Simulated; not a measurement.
# Ag2S6Ta2, r2SCAN: a self-consistent calculation at fixed positions

Program: an electronic-structure code (development build), plane waves with its own PAW datasets. The cell is strained, with displaced atoms. It was generated, and needn't be a real material.

## Input

Lengths are in Å, energies in eV and positions fractional. Keys for the starting density, mixing and convergence are left out.

```yaml
crystal:
  lattice:
    - [3.471136, 0.030836, -0.013326]
    - [1.671343, -6.905487, -0.009245]
    - [0.03059, -0.002846, -7.894687]
  atoms:
    - { symbol: Ag, position: [0.056504, 0.977741, 0.750981] }
    - { symbol: Ag, position: [0.089003, 0.035042, 0.272013] }
    - { symbol: S, position: [0.844949, 0.235444, 0.967845] }
    - { symbol: S, position: [0.102883, 0.800576, 0.535908] }
    - { symbol: S, position: [0.64147, 0.637901, 0.833658] }
    - { symbol: S, position: [0.22573, 0.325887, 0.349846] }
    - { symbol: Ta, position: [0.210678, 0.498204, 0.965405] }
    - { symbol: Ta, position: [0.739844, 0.512097, 0.479253] }
    - { symbol: S, position: [0.620757, 0.647238, 0.187737] }
    - { symbol: S, position: [0.30451, 0.360267, 0.697213] }
kpoints:
  mp_grid: { grid: [5, 3, 3], shift: [0.0, 0.5, 0.0] }
magnetization:
  spin_polarized: false
scf:
  occupations: { method: fermi_dirac, width: 0.0386 }
  lower_state_search: "off"
hamiltonian:
  pseudopotentials: { kind: paw }
  xc: r2scan
basis:
  ecutwfc: 500
```

## Result

- Free energy: -40535.0244 eV per cell, -4053.5024 eV per atom (its zero depends on the PAW datasets)
- Energy extrapolated to zero smearing: -40535.0232 eV per cell
- Valence electrons: 100
- k-points at the start of the run: 23
- Spin: not polarised

Electrons near each atom are the smooth valence density's integral over a sphere (radii in Å: Ag 1.40, S 1.32, Ta 1.40). The spheres may overlap, only waves up to 11 Å⁻¹ are summed, and the values aren't ionic charges.

| Atom | Electrons |
|---|---|
| Ag 1 | 18.27 |
| Ag 2 | 17.99 |
| S 3 | 5.47 |
| S 4 | 5.63 |
| S 5 | 5.79 |
| S 6 | 5.75 |
| Ta 7 | 11.55 |
| Ta 8 | 11.25 |
| S 9 | 5.41 |
| S 10 | 5.54 |

Long-wave Fourier components of the smooth valence density, as its integral over the cell times exp(-iG·r), in electrons:

| h k l | d, Å | Re | Im |
|---|---|---|---|
| 0 0 1 | 7.894 | -2.67 | 3.81 |
| 0 1 0 | 6.920 | 2.05 | -1.38 |
| 0 1 1 | 5.206 | -8.66 | -3.58 |
| 0 1 -1 | 5.202 | 1.94 | -1.27 |
| 0 0 2 | 3.947 | -15.1 | 11.6 |
| 0 2 0 | 3.460 | 31.1 | -2.14 |
| 0 1 2 | 3.430 | -30.7 | -1.17 |
| 0 1 -2 | 3.427 | -38.9 | 3.24 |
| 1 0 0 | 3.381 | 25.2 | -12.5 |
| 1 1 0 | 3.352 | 20.7 | -15.0 |
| 0 2 1 | 3.170 | -11.9 | -3.41 |
| 0 2 -1 | 3.168 | 9.01 | -6.59 |
| 1 0 1 | 3.116 | -1.65 | -2.31 |
| 1 0 -1 | 3.100 | -1.80 | -5.43 |

This state isn't known to be the ground state.
